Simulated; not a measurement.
# Rb2PdAs6, a composed functional: a self-consistent calculation at fixed positions

Program: an electronic-structure code (development build), plane waves with its own PAW datasets. The cell is a known structure type with other elements put in, then strained and with its atoms displaced. It was generated, and needn't be a real material.

## Input

Lengths are in Å, energies in eV and positions fractional. Keys for the starting density, mixing and convergence are left out.

```yaml
crystal:
  lattice:
    - [-0.038117, 4.725052, 4.818482]
    - [4.882985, -0.053062, 4.833427]
    - [4.870062, 4.727075, -0.04014]
  atoms:
    - { symbol: Rb, position: [0.220378, 0.280458, 0.255509] }
    - { symbol: Rb, position: [0.774732, 0.761696, 0.749218] }
    - { symbol: Pd, position: [0.974021, 0.018634, 0.992936] }
    - { symbol: As, position: [0.740941, 0.214322, 0.264055] }
    - { symbol: As, position: [0.261032, 0.746023, 0.253024] }
    - { symbol: As, position: [0.247303, 0.716768, 0.766567] }
    - { symbol: As, position: [0.747427, 0.261177, 0.738274] }
    - { symbol: As, position: [0.233693, 0.230462, 0.767997] }
    - { symbol: As, position: [0.768779, 0.747396, 0.231495] }
kpoints:
  mp_grid: { grid: [2, 2, 2], shift: [0, 0, 0] }
magnetization:
  spin_polarized: false
scf:
  occupations: { method: fermi_dirac }
hamiltonian:
  pseudopotentials: { kind: paw }
  xc:
    exchange: hjs_pbesol
    correlation: pbesol
    exx: { coeff: 0.315, omega: 0.237 }
basis:
  ecutwfc: 420
```

## Result

The hybrid ran on the mesh above. Its free energy and density were then corrected to a 3×3×3 mesh, by adding the change that a PBEsol run showed between the two meshes.

- Free energy: -42382.6019 eV per cell, -4709.1780 eV per atom (its zero depends on the PAW datasets)
- Valence electrons: 126
- k-points at the start of the run: 8
- Spin: not polarised

Electrons near each atom are the smooth valence density's integral over a sphere (radii in Å: Rb 1.40, Pd 1.40, As 1.40). The spheres may overlap, only waves up to 11 Å⁻¹ are summed, and the values aren't ionic charges.

| Atom | Electrons |
|---|---|
| Rb 1 | 7.54 |
| Rb 2 | 7.55 |
| Pd 3 | 18.02 |
| As 4 | 13.83 |
| As 5 | 13.63 |
| As 6 | 13.66 |
| As 7 | 13.82 |
| As 8 | 13.82 |
| As 9 | 13.81 |

Long-wave Fourier components of the smooth valence density, as its integral over the cell times exp(-iG·r), in electrons:

| h k l | d, Å | Re | Im |
|---|---|---|---|
| 0 1 0 | 5.609 | 15.1 | -1.54 |
| 0 0 1 | 5.589 | 17.3 | 0.65 |
| 1 0 0 | 5.585 | 19.0 | 2.55 |
| 1 1 1 | 5.527 | 15.4 | 1.81 |
| 0 1 1 | 4.895 | 27.5 | -0.32 |
| 1 1 0 | 4.846 | 27.0 | 5.71 |
| 1 0 1 | 4.752 | 27.0 | 1.40 |
| 1 0 -1 | 3.453 | 1.28 | -2.04 |
| 1 2 1 | 3.435 | 2.22 | -14.6 |
| 1 -1 0 | 3.428 | 0.28 | 7.19 |
| 0 1 -1 | 3.413 | -0.05 | 3.09 |
| 1 1 2 | 3.392 | 0.54 | 0.28 |
| 2 1 1 | 3.373 | -0.14 | 6.12 |
| 1 -1 -1 | 2.951 | 11.8 | 2.17 |

This state isn't known to be the ground state.
